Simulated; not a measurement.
# Se8Ag4Er4, PBE: a self-consistent calculation at fixed positions

Program: an electronic-structure code (development build), plane waves with its own PAW datasets. The cell is strained, with displaced atoms. It was generated, and needn't be a real material.

## Input

Lengths are in Å, energies in eV and positions fractional. Keys for the starting density, mixing and convergence are left out.

```yaml
crystal:
  lattice:
    - [6.920006, 0.094636, -0.05398]
    - [0.189684, 13.392987, -0.099708]
    - [-0.032796, -0.030223, 4.188269]
  atoms:
    - { symbol: Se, position: [0.135128, 0.208169, 0.810874] }
    - { symbol: Se, position: [0.426152, 0.76057, 0.145132] }
    - { symbol: Se, position: [0.561451, 0.286149, 0.308513] }
    - { symbol: Se, position: [0.920555, 0.755327, 0.748756] }
    - { symbol: Ag, position: [0.300934, 0.361449, 0.992548] }
    - { symbol: Ag, position: [0.24457, 0.594018, 0.46866] }
    - { symbol: Ag, position: [0.821684, 0.111035, 0.012195] }
    - { symbol: Ag, position: [0.625417, 0.886586, 0.514831] }
    - { symbol: Se, position: [0.470788, 0.023495, 0.71681] }
    - { symbol: Se, position: [0.983371, 0.954798, 0.249267] }
    - { symbol: Se, position: [0.953015, 0.465095, 0.209907] }
    - { symbol: Se, position: [0.505154, 0.551898, 0.716013] }
    - { symbol: Er, position: [0.289704, 0.140686, 0.298262] }
    - { symbol: Er, position: [0.215465, 0.882672, 0.755625] }
    - { symbol: Er, position: [0.730437, 0.380228, 0.810796] }
    - { symbol: Er, position: [0.699547, 0.654696, 0.230495] }
kpoints:
  mp_grid: { grid: [3, 2, 4], shift: [0.5, 0.5, 0.0] }
magnetization:
  spin_polarized: false
scf:
  occupations: { method: fermi_dirac }
  lower_state_search: "off"
hamiltonian:
  pseudopotentials: { kind: paw }
  xc: pbe
basis:
  ecutwfc: 420
```

## Result

- Free energy: -122470.5657 eV per cell, -7654.4104 eV per atom (its zero depends on the PAW datasets)
- Energy extrapolated to zero smearing: -122469.4482 eV per cell
- Valence electrons: 292
- k-points at the start of the run: 12
- Spin: not polarised

Electrons near each atom are the smooth valence density's integral over a sphere (radii in Å: Se 1.40, Ag 1.40, Er 1.40). The spheres may overlap, only waves up to 11 Å⁻¹ are summed, and the values aren't ionic charges.

| Atom | Electrons |
|---|---|
| Se 1 | 15.33 |
| Se 2 | 15.26 |
| Se 3 | 15.25 |
| Se 4 | 15.02 |
| Ag 5 | 18.11 |
| Ag 6 | 18.21 |
| Ag 7 | 17.93 |
| Ag 8 | 18.17 |
| Se 9 | 15.36 |
| Se 10 | 15.05 |
| Se 11 | 15.07 |
| Se 12 | 15.46 |
| Er 13 | 20.24 |
| Er 14 | 20.12 |
| Er 15 | 20.10 |
| Er 16 | 20.14 |

Long-wave Fourier components of the smooth valence density, as the integral over the cell of the density times exp(-iG·r), in electrons:

| h k l | d, Å | Re | Im |
|---|---|---|---|
| 0 1 0 | 13.388 | 5.13 | 1.86 |
| 1 0 0 | 6.917 | -23.4 | -7.40 |
| 0 2 0 | 6.694 | -2.38 | 5.70 |
| 1 1 0 | 6.216 | -0.75 | -18.0 |
| 1 -1 0 | 6.077 | 20.3 | -12.0 |
| 1 2 0 | 4.878 | -1.20 | 5.87 |
| 1 -2 0 | 4.745 | 15.4 | 1.84 |
| 0 3 0 | 4.463 | 0.43 | 3.73 |
| 0 0 1 | 4.188 | 10.2 | 0.11 |
| 0 1 -1 | 4.013 | -3.23 | -38.9 |
| 0 1 1 | 3.980 | -9.08 | -22.1 |
| 1 3 0 | 3.798 | 4.16 | 16.1 |
| 1 -3 0 | 3.704 | -51.1 | 40.4 |
| 1 0 -1 | 3.607 | 11.2 | 8.95 |

This state isn't known to be the ground state. Spin polarisation was switched off, and a magnetic state may lie much lower.
